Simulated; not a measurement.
# BaB2Br5Cu, r2SCAN: a self-consistent calculation at fixed positions

Program: an electronic-structure code (development build), plane waves with its own PAW datasets. The cell is a known structure type with other elements put in, at an estimated volume. It was generated, and needn't be a real material.

## Input

Lengths are in Å, energies in eV and positions fractional. Keys for the starting density, mixing and convergence are left out.

```yaml
crystal:
  lattice:
    - [4.245978, 6.000677, 0.0]
    - [4.245978, -6.000677, 0.0]
    - [0.556174, 0.0, -5.170102]
  atoms:
    - { symbol: Ba, position: [0.0, 0.0, 0.0] }
    - { symbol: B, position: [0.4879, 0.8705, 0.6] }
    - { symbol: B, position: [0.1295, 0.5121, 0.4] }
    - { symbol: Br, position: [0.238, 0.762, 0.5] }
    - { symbol: Br, position: [0.5411, 0.0853, 0.757] }
    - { symbol: Br, position: [0.9147, 0.4589, 0.243] }
    - { symbol: Br, position: [0.6666, 0.7608, 0.535] }
    - { symbol: Br, position: [0.2392, 0.3334, 0.465] }
    - { symbol: Cu, position: [0.5898, 0.4102, 0.5] }
kpoints:
  mp_grid: { grid: [3, 3, 4], shift: [0.0, 0.0, 0.0] }
magnetization:
  spin_polarized: false
scf:
  occupations: { method: fermi_dirac }
  lower_state_search: "off"
hamiltonian:
  pseudopotentials: { kind: paw }
  xc: r2scan
basis:
  ecutwfc: 500
```

## Result

- Free energy: -26868.9004 eV per cell, -2985.4334 eV per atom (its zero depends on the PAW datasets)
- Energy extrapolated to zero smearing: -26868.8090 eV per cell
- Valence electrons: 70
- k-points at the start of the run: 14
- Spin: not polarised

Electrons near each atom are the smooth valence density's integral over a sphere (radii in Å: Ba 1.40, B 1.15, Br 1.40, Cu 1.40). The spheres may overlap, only waves up to 11 Å⁻¹ are summed, and the values aren't ionic charges.

| Atom | Electrons |
|---|---|
| Ba 1 | 7.31 |
| B 2 | 3.75 |
| B 3 | 3.75 |
| Br 4 | 6.56 |
| Br 5 | 6.44 |
| Br 6 | 6.44 |
| Br 7 | 6.46 |
| Br 8 | 6.46 |
| Cu 9 | 18.42 |

Long-wave Fourier components of the smooth valence density, as its integral over the cell times exp(-iG·r), in electrons:

| h k l | d, Å | Re | Im |
|---|---|---|---|
| 1 0 0 | 6.905 | -11.1 | 5.43 |
| 0 1 0 | 6.905 | -11.1 | -5.43 |
| 1 -1 0 | 6.001 | 4.00 | -10.3 |
| 0 0 1 | 5.170 | -29.1 | 0.00 |
| 0 1 1 | 4.324 | 20.0 | 13.2 |
| 1 0 1 | 4.324 | 20.0 | -13.2 |
| 1 1 0 | 4.222 | 9.45 | 0.00 |
| 1 0 -1 | 3.975 | 21.9 | 7.18 |
| 0 1 -1 | 3.975 | 21.9 | -7.18 |
| 1 -1 1 | 3.917 | -2.71 | 8.59 |
| 1 -1 -1 | 3.917 | -2.71 | 8.59 |
| 2 -1 0 | 3.615 | 7.15 | 15.9 |
| 1 -2 0 | 3.615 | 7.15 | 15.9 |
| 1 1 1 | 3.456 | -9.74 | 0.00 |

This state isn't known to be the ground state.
